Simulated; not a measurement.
# F9Ni3Bi3, r2SCAN: a self-consistent calculation at fixed positions

Program: an electronic-structure code (development build), plane waves with its own PAW datasets. The cell is a known structure type with other elements put in, at an estimated volume. It was generated, and needn't be a real material.

## Input

Lengths are in Å, energies in eV and positions fractional. Keys for the starting density, mixing and convergence are left out.

```yaml
crystal:
  lattice:
    - [2.883247, 4.993929, 0.0]
    - [-2.883247, 4.993929, 0.0]
    - [-2.883247, 1.66464, 7.016494]
  atoms:
    - { symbol: F, position: [0.7036, 0.0188, 0.6848] }
    - { symbol: F, position: [0.2776, 0.0188, 0.6848] }
    - { symbol: F, position: [0.7036, 0.5928, 0.6848] }
    - { symbol: F, position: [0.7224, 0.9812, 0.3152] }
    - { symbol: F, position: [0.2964, 0.9812, 0.3152] }
    - { symbol: F, position: [0.2964, 0.4072, 0.3152] }
    - { symbol: Ni, position: [0.5, 0.0, 0.5] }
    - { symbol: Bi, position: [0.0, 0.0, 0.0] }
    - { symbol: F, position: [0.5, 0.5, 0.0] }
    - { symbol: F, position: [0.0, 0.5, 0.0] }
    - { symbol: F, position: [0.5, 0.0, 0.0] }
    - { symbol: Ni, position: [0.3776, 0.2448, 0.1328] }
    - { symbol: Ni, position: [0.6224, 0.7552, 0.8672] }
    - { symbol: Bi, position: [0.2192, 0.5616, 0.6576] }
    - { symbol: Bi, position: [0.7808, 0.4384, 0.3424] }
kpoints:
  mp_grid: { grid: [4, 4, 3], shift: [0.0, 0.0, 0.5] }
magnetization:
  spin_polarized: false
scf:
  occupations: { method: fermi_dirac }
  lower_state_search: "off"
hamiltonian:
  pseudopotentials: { kind: paw }
  xc: r2scan
basis:
  ecutwfc: 500
```

## Result

- Free energy: -62048.0105 eV per cell, -4136.5340 eV per atom (its zero depends on the PAW datasets)
- Energy extrapolated to zero smearing: -62047.7812 eV per cell
- Valence electrons: 162
- k-points at the start of the run: 17
- Spin: not polarised

Electrons near each atom are the smooth valence density's integral over a sphere (radii in Å: F 0.96, Ni 1.38, Bi 1.40). The spheres may overlap, only waves up to 11 Å⁻¹ are summed, and the values aren't ionic charges.

| Atom | Electrons |
|---|---|
| F 1 | 6.76 |
| F 2 | 6.76 |
| F 3 | 6.76 |
| F 4 | 6.76 |
| F 5 | 6.76 |
| F 6 | 6.76 |
| Ni 7 | 18.53 |
| Bi 8 | 12.48 |
| F 9 | 6.76 |
| F 10 | 6.76 |
| F 11 | 6.76 |
| Ni 12 | 18.57 |
| Ni 13 | 18.57 |
| Bi 14 | 12.52 |
| Bi 15 | 12.52 |

Long-wave Fourier components of the smooth valence density, as its integral over the cell times exp(-iG·r), in electrons:

| h k l | d, Å | Re | Im |
|---|---|---|---|
| 0 0 1 | 7.016 | 8.56 | 0.00 |
| 1 0 0 | 4.859 | -39.0 | 0.00 |
| 0 1 1 | 4.859 | -39.0 | 0.00 |
| 1 1 0 | 4.859 | -39.0 | 0.00 |
| 1 0 -1 | 4.512 | 15.6 | 0.00 |
| 0 1 0 | 4.512 | 15.6 | 0.00 |
| 1 1 1 | 4.512 | 15.6 | 0.00 |
| 0 1 2 | 3.622 | -4.53 | 0.00 |
| 1 0 1 | 3.622 | -4.53 | 0.00 |
| 1 1 -1 | 3.622 | -4.53 | 0.00 |
| 0 0 2 | 3.508 | 7.03 | 0.00 |
| 1 0 -2 | 3.219 | 21.8 | 0.00 |
| 1 1 2 | 3.219 | 21.8 | 0.00 |
| 0 1 -1 | 3.219 | 21.8 | 0.00 |

This state isn't known to be the ground state.
